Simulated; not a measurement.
# Ga2ReO6Mg, HSE06: a self-consistent calculation at fixed positions

Program: an electronic-structure code (development build), plane waves with its own PAW datasets. The cell is a known structure type with other elements put in, at an estimated volume. It was generated, and needn't be a real material.

## Input

Lengths are in Å, energies in eV and positions fractional. Keys for the starting density, mixing and convergence are left out.

```yaml
crystal:
  lattice:
    - [0.0, 3.613543, 3.613543]
    - [3.613543, 0.0, 3.613543]
    - [3.613543, 3.613543, 0.0]
  atoms:
    - { symbol: Ga, position: [0.25, 0.25, 0.25] }
    - { symbol: Ga, position: [0.75, 0.75, 0.75] }
    - { symbol: Re, position: [0.0, 0.0, 0.0] }
    - { symbol: O, position: [0.7575, 0.2425, 0.2425] }
    - { symbol: O, position: [0.2425, 0.7575, 0.2425] }
    - { symbol: O, position: [0.2425, 0.7575, 0.7575] }
    - { symbol: O, position: [0.7575, 0.2425, 0.7575] }
    - { symbol: O, position: [0.2425, 0.2425, 0.7575] }
    - { symbol: O, position: [0.7575, 0.7575, 0.2425] }
    - { symbol: Mg, position: [0.5, 0.5, 0.5] }
kpoints:
  mp_grid: { grid: [3, 3, 3], shift: [0, 0, 0] }
magnetization:
  spin_polarized: false
scf:
  occupations: { method: fermi_dirac }
hamiltonian:
  pseudopotentials: { kind: paw }
  xc: hse06
basis:
  ecutwfc: 420
```

## Result

The hybrid ran on the mesh above. Its free energy and density were then corrected to a 4×4×4 mesh, by adding the change that a PBE run showed between the two meshes.

- Free energy: -23757.8493 eV per cell, -2375.7849 eV per atom (its zero depends on the PAW datasets)
- Valence electrons: 87
- k-points at the start of the run: 4
- Spin: not polarised

Electrons near each atom are the smooth valence density's integral over a sphere (radii in Å: Ga 1.40, Re 1.40, O 0.95, Mg 1.40). The spheres may overlap, only waves up to 11 Å⁻¹ are summed, and the values aren't ionic charges.

| Atom | Electrons |
|---|---|
| Ga 1 | 11.59 |
| Ga 2 | 11.59 |
| Re 3 | 17.12 |
| O 4 | 5.97 |
| O 5 | 5.97 |
| O 6 | 5.97 |
| O 7 | 5.97 |
| O 8 | 5.97 |
| O 9 | 5.97 |
| Mg 10 | 11.69 |

Long-wave Fourier components of the smooth valence density, as its integral over the cell times exp(-iG·r), in electrons:

| h k l | d, Å | Re | Im |
|---|---|---|---|
| 0 0 1 | 4.173 | 3.72 | 0.00 |
| 0 1 0 | 4.173 | 3.72 | 0.00 |
| 1 0 0 | 4.173 | 3.72 | 0.00 |
| 1 1 1 | 4.173 | 3.72 | 0.00 |
| 0 1 1 | 3.614 | 7.43 | 0.00 |
| 1 0 1 | 3.614 | 7.43 | 0.00 |
| 1 1 0 | 3.614 | 7.43 | 0.00 |
| 0 1 -1 | 2.555 | 21.8 | 0.00 |
| 1 0 -1 | 2.555 | 21.8 | 0.00 |
| 1 1 2 | 2.555 | 21.8 | 0.00 |
| 1 2 1 | 2.555 | 21.8 | 0.00 |
| 1 -1 0 | 2.555 | 21.8 | 0.00 |
| 2 1 1 | 2.555 | 21.8 | 0.00 |
| 0 1 2 | 2.179 | -1.16 | 0.00 |

This state isn't known to be the ground state.
